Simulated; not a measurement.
# F2La2S2, PBE: a self-consistent calculation at fixed positions

Program: an electronic-structure code (development build), plane waves with its own PAW datasets. The cell is strained, with displaced atoms. It was generated, and needn't be a real material.

## Input

Lengths are in Å, energies in eV and positions fractional. Keys for the starting density, mixing and convergence are left out.

```yaml
crystal:
  lattice:
    - [4.150216, -0.062326, -0.010381]
    - [-0.062326, 4.166041, 0.011018]
    - [-0.01791, 0.019009, 7.186105]
  atoms:
    - { symbol: F, position: [0.772382, 0.289103, 0.013924] }
    - { symbol: F, position: [0.232137, 0.762735, 0.008723] }
    - { symbol: La, position: [0.2615, 0.27166, 0.211114] }
    - { symbol: La, position: [0.765273, 0.778547, 0.755706] }
    - { symbol: S, position: [0.220531, 0.239397, 0.673607] }
    - { symbol: S, position: [0.697453, 0.742815, 0.344483] }
kpoints:
  mp_grid: { grid: [4, 4, 3], shift: [0.0, 0.0, 0.0] }
magnetization:
  spin_polarized: false
scf:
  occupations: { method: fermi_dirac, width: 0.0433 }
  lower_state_search: "off"
hamiltonian:
  pseudopotentials: { kind: paw }
  xc: pbe
basis:
  ecutwfc: 420
```

## Result

- Free energy: -15933.5873 eV per cell, -2655.5979 eV per atom (its zero depends on the PAW datasets)
- Energy extrapolated to zero smearing: -15933.5873 eV per cell
- Valence electrons: 48
- k-points at the start of the run: 26
- Spin: not polarised

Electrons near each atom are the smooth valence density's integral over a sphere (radii in Å: F 0.96, La 1.40, S 1.32). The spheres may overlap, only waves up to 11 Å⁻¹ are summed, and the values aren't ionic charges.

| Atom | Electrons |
|---|---|
| F 1 | 6.70 |
| F 2 | 6.70 |
| La 3 | 8.08 |
| La 4 | 8.09 |
| S 5 | 5.37 |
| S 6 | 5.36 |

Long-wave Fourier components of the smooth valence density, as its integral over the cell times exp(-iG·r), in electrons:

| h k l | d, Å | Re | Im |
|---|---|---|---|
| 0 0 1 | 7.186 | 10.4 | -0.42 |
| 0 1 0 | 4.165 | -0.66 | 0.15 |
| 1 0 0 | 4.149 | 1.15 | -0.18 |
| 0 1 1 | 3.611 | -5.38 | 0.83 |
| 1 0 -1 | 3.601 | 5.95 | -3.72 |
| 0 1 -1 | 3.595 | 3.08 | -3.34 |
| 0 0 2 | 3.593 | -1.33 | -3.37 |
| 1 0 1 | 3.585 | -2.34 | 0.93 |
| 1 -1 0 | 2.984 | 2.30 | 0.03 |
| 1 1 0 | 2.896 | -1.65 | -1.67 |
| 1 -1 -1 | 2.763 | -11.8 | -3.04 |
| 1 -1 1 | 2.749 | -11.5 | -0.93 |
| 0 1 2 | 2.727 | -7.07 | 0.48 |
| 1 0 -2 | 2.723 | 6.42 | 1.13 |

This state isn't known to be the ground state.
